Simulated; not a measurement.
# Nd8Pd2, PBE: a self-consistent calculation at fixed positions

Program: an electronic-structure code (development build), plane waves with its own PAW datasets. The cell is a known structure type with other elements put in, at an estimated volume. It was generated, and needn't be a real material.

## Input

Lengths are in Å, energies in eV and positions fractional. Keys for the starting density, mixing and convergence are left out.

```yaml
crystal:
  lattice:
    - [-4.510604, 4.510604, 4.145925]
    - [4.510604, -4.510604, 4.145925]
    - [4.510604, 4.510604, -4.145925]
  atoms:
    - { symbol: Nd, position: [0.2351, 0.9308, 0.3043] }
    - { symbol: Nd, position: [0.6808, 0.8765, 0.1957] }
    - { symbol: Nd, position: [0.6265, 0.9308, 0.6957] }
    - { symbol: Nd, position: [0.6808, 0.4851, 0.8043] }
    - { symbol: Nd, position: [0.5149, 0.3192, 0.1957] }
    - { symbol: Nd, position: [0.0692, 0.7649, 0.6957] }
    - { symbol: Nd, position: [0.1235, 0.3192, 0.8043] }
    - { symbol: Nd, position: [0.0692, 0.3735, 0.3043] }
    - { symbol: Pd, position: [0.0, 0.0, 0.0] }
    - { symbol: Pd, position: [0.75, 0.25, 0.5] }
kpoints:
  mp_grid: { grid: [3, 3, 3], shift: [0.5, 0.5, 0.5] }
magnetization:
  spin_polarized: false
scf:
  occupations: { method: fermi_dirac }
  lower_state_search: "off"
hamiltonian:
  pseudopotentials: { kind: paw }
  xc: pbe
basis:
  ecutwfc: 420
```

## Result

- Free energy: -72582.1717 eV per cell, -7258.2172 eV per atom (its zero depends on the PAW datasets)
- Energy extrapolated to zero smearing: -72579.7383 eV per cell
- Valence electrons: 148
- k-points at the start of the run: 6
- Spin: not polarised

Electrons near each atom are the smooth valence density's integral over a sphere (radii in Å: Nd 1.40, Pd 1.40). The spheres may overlap, only waves up to 11 Å⁻¹ are summed, and the values aren't ionic charges.

| Atom | Electrons |
|---|---|
| Nd 1 | 11.55 |
| Nd 2 | 11.55 |
| Nd 3 | 11.55 |
| Nd 4 | 11.55 |
| Nd 5 | 11.55 |
| Nd 6 | 11.55 |
| Nd 7 | 11.55 |
| Nd 8 | 11.55 |
| Pd 9 | 17.46 |
| Pd 10 | 17.46 |

Long-wave Fourier components of the smooth valence density, as its integral over the cell times exp(-iG·r), in electrons:

| h k l | d, Å | Re | Im |
|---|---|---|---|
| 0 1 0 | 6.105 | 17.1 | -17.1 |
| 0 1 -1 | 6.105 | 17.1 | 17.1 |
| 1 0 0 | 6.105 | 17.1 | 17.1 |
| 1 0 -1 | 6.105 | 17.1 | -17.1 |
| 1 -1 1 | 4.511 | 38.1 | 0.00 |
| 1 -1 -1 | 4.511 | 38.1 | 0.00 |
| 0 1 1 | 3.628 | 0.07 | 0.07 |
| 0 1 -2 | 3.628 | 0.07 | -0.07 |
| 1 0 1 | 3.628 | 0.07 | -0.07 |
| 1 0 -2 | 3.628 | 0.07 | 0.07 |
| 1 -2 0 | 3.628 | 0.07 | -0.07 |
| 1 -2 1 | 3.628 | 0.07 | 0.07 |
| 2 -1 0 | 3.628 | 0.07 | -0.07 |
| 2 -1 -1 | 3.628 | 0.07 | 0.07 |

This state isn't known to be the ground state.
